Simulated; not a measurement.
# Pr4CdHo, a composed functional: a self-consistent calculation at fixed positions

Program: an electronic-structure code (development build), plane waves with its own PAW datasets. The cell is a known structure type with other elements put in, at an estimated volume. It was generated, and needn't be a real material.

## Input

Lengths are in Å, energies in eV and positions fractional. Keys for the starting density, mixing and convergence are left out.

```yaml
crystal:
  lattice:
    - [0.0, 4.372609, 4.372609]
    - [4.372609, 0.0, 4.372609]
    - [4.372609, 4.372609, 0.0]
  atoms:
    - { symbol: Pr, position: [0.37423, 0.37423, 0.37423] }
    - { symbol: Pr, position: [0.87731, 0.37423, 0.37423] }
    - { symbol: Pr, position: [0.37423, 0.37423, 0.87731] }
    - { symbol: Pr, position: [0.37423, 0.87731, 0.37423] }
    - { symbol: Cd, position: [0.0, 0.0, 0.0] }
    - { symbol: Ho, position: [0.75, 0.75, 0.75] }
kpoints:
  mp_grid: { grid: [4, 4, 4], shift: [0.0, 0.0, 0.0] }
magnetization:
  spin_polarized: false
scf:
  occupations: { method: fermi_dirac, width: 0.0183 }
  lower_state_search: standard
hamiltonian:
  pseudopotentials: { kind: paw }
  xc: { exchange: r2scan, correlation: pbesol }
basis:
  ecutwfc: 500
```

## Result

- Free energy: -47446.0456 eV per cell, -7907.6743 eV per atom (its zero depends on the PAW datasets)
- Energy extrapolated to zero smearing: -47446.0185 eV per cell
- Valence electrons: 93
- k-points at the start of the run: 36 (the crystal's symmetry wasn't imposed)
- Spin: not polarised

Electrons near each atom are the smooth valence density's integral over a sphere (radii in Å: Pr 1.40, Cd 1.40, Ho 1.40). The spheres may overlap, only waves up to 11 Å⁻¹ are summed, and the values aren't ionic charges.

| Atom | Electrons |
|---|---|
| Pr 1 | 10.74 |
| Pr 2 | 10.74 |
| Pr 3 | 10.74 |
| Pr 4 | 10.74 |
| Cd 5 | 18.71 |
| Ho 6 | 18.87 |

Long-wave Fourier components of the smooth valence density, as its integral over the cell times exp(-iG·r), in electrons:

| h k l | d, Å | Re | Im |
|---|---|---|---|
| 0 0 1 | 5.049 | 4.11 | 3.96 |
| 0 1 0 | 5.049 | 4.11 | 3.96 |
| 1 0 0 | 5.049 | 4.11 | 3.96 |
| 1 1 1 | 5.049 | 4.11 | -3.96 |
| 0 1 1 | 4.373 | -0.43 | 0.00 |
| 1 0 1 | 4.373 | -0.43 | 0.00 |
| 1 1 0 | 4.373 | -0.43 | 0.00 |
| 1 2 1 | 3.092 | 27.9 | 0.00 |
| 2 1 1 | 3.092 | 27.9 | 0.00 |
| 0 1 -1 | 3.092 | 27.9 | 0.00 |
| 1 0 -1 | 3.092 | 27.9 | 0.00 |
| 1 1 2 | 3.092 | 27.9 | 0.00 |
| 1 -1 0 | 3.092 | 27.9 | 0.00 |
| 0 1 2 | 2.637 | 18.5 | -18.5 |

This state isn't known to be the ground state.
